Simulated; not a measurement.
# H4Sr2N2, r2SCAN: a self-consistent calculation at fixed positions

Program: an electronic-structure code (development build), plane waves with its own PAW datasets. The cell is a known structure type with other elements put in, then strained and with its atoms displaced. It was generated, and needn't be a real material.

## Input

Lengths are in Å, energies in eV and positions fractional. Keys for the starting density, mixing and convergence are left out.

```yaml
crystal:
  lattice:
    - [4.549916, 0.032471, 0.063858]
    - [0.027642, 3.844783, -0.00843]
    - [-0.537713, -0.017821, 6.165243]
  atoms:
    - { symbol: H, position: [0.283881, 0.033939, 0.879561] }
    - { symbol: H, position: [0.723185, 0.536079, 0.129618] }
    - { symbol: H, position: [0.722334, 0.91672, 0.115237] }
    - { symbol: H, position: [0.27303, 0.460842, 0.888914] }
    - { symbol: Sr, position: [0.214435, 0.24995, 0.301491] }
    - { symbol: Sr, position: [0.789226, 0.734541, 0.714378] }
    - { symbol: "N", position: [0.301615, 0.240626, 0.773109] }
    - { symbol: "N", position: [0.708437, 0.763109, 0.223434] }
kpoints:
  mp_grid: { grid: [4, 5, 3], shift: [0.0, 0.0, 0.0] }
magnetization:
  spin_polarized: false
scf:
  occupations: { method: fermi_dirac }
  lower_state_search: "off"
hamiltonian:
  pseudopotentials: { kind: paw }
  xc: r2scan
basis:
  ecutwfc: 500
```

## Result

- Free energy: -7945.2006 eV per cell, -993.1501 eV per atom (its zero depends on the PAW datasets)
- Energy extrapolated to zero smearing: -7945.1389 eV per cell
- Valence electrons: 34
- k-points at the start of the run: 31
- Spin: not polarised

Electrons near each atom are the smooth valence density's integral over a sphere (radii in Å: H 0.66, Sr 1.40, N 1.02). The spheres may overlap, only waves up to 11 Å⁻¹ are summed, and the values aren't ionic charges.

| Atom | Electrons |
|---|---|
| H 1 | 0.94 |
| H 2 | 0.93 |
| H 3 | 1.24 |
| H 4 | 0.83 |
| Sr 5 | 8.03 |
| Sr 6 | 8.03 |
| N 7 | 5.07 |
| N 8 | 5.30 |

Long-wave Fourier components of the smooth valence density, as its integral over the cell times exp(-iG·r), in electrons:

| h k l | d, Å | Re | Im |
|---|---|---|---|
| 0 0 1 | 6.172 | -0.34 | 0.18 |
| 1 0 0 | 4.538 | 0.10 | 0.01 |
| 0 1 0 | 3.845 | -0.06 | 0.22 |
| 1 0 -1 | 3.790 | 0.04 | 0.66 |
| 1 0 1 | 3.535 | -2.45 | 0.47 |
| 0 1 -1 | 3.270 | 1.80 | 1.20 |
| 0 1 1 | 3.256 | -1.55 | 0.26 |
| 0 0 2 | 3.086 | -14.8 | 0.62 |
| 1 1 0 | 2.954 | -16.4 | -0.11 |
| 1 -1 0 | 2.913 | 15.6 | -0.66 |
| 1 1 -1 | 2.719 | 3.74 | 0.17 |
| 1 -1 -1 | 2.680 | -5.22 | 0.29 |
| 1 0 -2 | 2.643 | -7.61 | -0.64 |
| 1 1 1 | 2.613 | -2.14 | 0.20 |

This state isn't known to be the ground state.
